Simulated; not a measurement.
# La4S4O4, a composed functional: a self-consistent calculation at fixed positions

Program: an electronic-structure code (development build), plane waves with its own PAW datasets. The cell matches entry 1000280 of the Crystallography Open Database, at 0.992 times its volume per atom.

## Input

Lengths are in Å, energies in eV and positions fractional. Keys for the starting density, mixing and convergence are left out.

```yaml
crystal:
  lattice:
    - [0.0, 5.927735, 0.0]
    - [6.590528, -2.963867, 0.0]
    - [0.0, 0.0, -5.922748]
  atoms:
    - { symbol: La, position: [0.3392, 0.6784, 0.0] }
    - { symbol: La, position: [0.1608, 0.3216, 0.5] }
    - { symbol: La, position: [0.6608, 0.3216, 0.0] }
    - { symbol: La, position: [0.8392, 0.6784, 0.5] }
    - { symbol: S, position: [0.375, 0.0, 0.6253] }
    - { symbol: S, position: [0.125, 0.0, 0.1253] }
    - { symbol: S, position: [0.625, 0.0, 0.3747] }
    - { symbol: S, position: [0.875, 0.0, 0.8747] }
    - { symbol: O, position: [0.4946, 0.5, 0.75] }
    - { symbol: O, position: [0.0054, 0.5, 0.25] }
    - { symbol: O, position: [0.5054, 0.5, 0.25] }
    - { symbol: O, position: [0.9946, 0.5, 0.75] }
kpoints:
  mp_grid: { grid: [4, 3, 3], shift: [0.0, 0.0, 0.5] }
magnetization:
  spin_polarized: false
scf:
  occupations: { method: fermi_dirac }
  lower_state_search: "off"
hamiltonian:
  pseudopotentials: { kind: paw }
  xc: { exchange: r2scan, correlation: pbe }
basis:
  ecutwfc: 500
```

## Result

- Free energy: -30978.8474 eV per cell, -2581.5706 eV per atom (its zero depends on the PAW datasets)
- Energy extrapolated to zero smearing: -30978.8474 eV per cell
- Valence electrons: 92
- k-points at the start of the run: 14
- Spin: not polarised

Electrons near each atom are the smooth valence density's integral over a sphere (radii in Å: La 1.40, S 1.32, O 0.95). The spheres may overlap, only waves up to 11 Å⁻¹ are summed, and the values aren't ionic charges.

| Atom | Electrons |
|---|---|
| La 1 | 8.21 |
| La 2 | 8.21 |
| La 3 | 8.21 |
| La 4 | 8.21 |
| S 5 | 5.46 |
| S 6 | 5.46 |
| S 7 | 5.46 |
| S 8 | 5.46 |
| O 9 | 5.75 |
| O 10 | 5.75 |
| O 11 | 5.75 |
| O 12 | 5.75 |

Long-wave Fourier components of the smooth valence density, as its integral over the cell times exp(-iG·r), in electrons:

| h k l | d, Å | Re | Im |
|---|---|---|---|
| 0 1 0 | 6.590 | -17.6 | 0.00 |
| 1 0 1 | 3.993 | -5.15 | 0.00 |
| 1 0 -1 | 3.993 | -5.15 | 0.00 |
| 1 -1 1 | 3.993 | -5.15 | 0.00 |
| 1 -1 -1 | 3.993 | -5.15 | 0.00 |
| 0 2 0 | 3.295 | 19.9 | 0.00 |
| 1 1 1 | 3.032 | 21.5 | 0.00 |
| 1 1 -1 | 3.032 | 21.5 | 0.00 |
| 1 -2 1 | 3.032 | 21.5 | 0.00 |
| 1 -2 -1 | 3.032 | 21.5 | 0.00 |
| 2 -1 0 | 2.964 | -2.69 | 0.00 |
| 0 0 2 | 2.961 | -2.79 | 0.00 |
| 2 0 0 | 2.703 | 11.2 | 0.00 |
| 2 -2 0 | 2.703 | 11.2 | 0.00 |

This state isn't known to be the ground state.
